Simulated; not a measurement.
# PbTiO3, r2SCAN: a self-consistent calculation at fixed positions

Program: an electronic-structure code (development build), plane waves with its own PAW datasets. The cell is a slab in vacuum. It was generated, and needn't be a real material.

## Input

Lengths are in Å, energies in eV and positions fractional. Keys for the starting density, mixing and convergence are left out.

```yaml
crystal:
  lattice:
    - [3.725286, 0.0, 0.0]
    - [0.205787, -3.759046, 0.0]
    - [0.0, 0.0, 15.567711]
  atoms:
    - { symbol: Pb, position: [0.979524, 0.98992, 0.178258] }
    - { symbol: Ti, position: [0.503074, 0.500059, 0.060368] }
    - { symbol: O, position: [0.501248, 0.507519, 0.212365] }
    - { symbol: O, position: [0.005509, 0.486809, 0.077608] }
    - { symbol: O, position: [0.520048, 0.995842, 0.078894] }
kpoints:
  mp_grid: { grid: [5, 5, 1], shift: [0.0, 0.0, 0.0] }
magnetization:
  spin_polarized: false
scf:
  occupations: { method: methfessel_paxton, width: 0.1258 }
  lower_state_search: "off"
hamiltonian:
  pseudopotentials: { kind: paw }
  xc: r2scan
basis:
  ecutwfc: 500
```

## Result

- Free energy: -16132.0783 eV per cell, -3226.4157 eV per atom (its zero depends on the PAW datasets)
- Energy extrapolated to zero smearing: -16132.0782 eV per cell
- Valence electrons: 44
- k-points at the start of the run: 13
- Spin: not polarised

Electrons near each atom are the smooth valence density's integral over a sphere (radii in Å: Pb 1.40, Ti 1.40, O 0.95). The spheres may overlap, only waves up to 11 Å⁻¹ are summed, and the values aren't ionic charges.

| Atom | Electrons |
|---|---|
| Pb 1 | 11.90 |
| Ti 2 | 11.84 |
| O 3 | 5.48 |
| O 4 | 5.81 |
| O 5 | 5.80 |

Long-wave Fourier components of the smooth valence density, as its integral over the cell times exp(-iG·r), in electrons:

| h k l | d, Å | Re | Im |
|---|---|---|---|
| 0 0 1 | 15.568 | 28.6 | -28.1 |
| 0 0 2 | 7.784 | 1.27 | -29.6 |
| 0 0 3 | 5.189 | -9.19 | -13.3 |
| 0 0 4 | 3.892 | -2.58 | -4.83 |
| 0 1 0 | 3.759 | -4.27 | 0.52 |
| 1 0 0 | 3.720 | -4.30 | 1.78 |
| 0 1 1 | 3.654 | -4.21 | 0.01 |
| 0 1 -1 | 3.654 | -5.40 | 0.09 |
| 1 0 1 | 3.618 | -3.45 | 1.13 |
| 1 0 -1 | 3.618 | -6.05 | 0.95 |
| 0 1 2 | 3.385 | -6.16 | 0.33 |
| 0 1 -2 | 3.385 | -6.74 | -1.69 |
| 1 0 2 | 3.356 | -4.92 | 0.81 |
| 1 0 -2 | 3.356 | -7.53 | -1.46 |

This state isn't known to be the ground state.
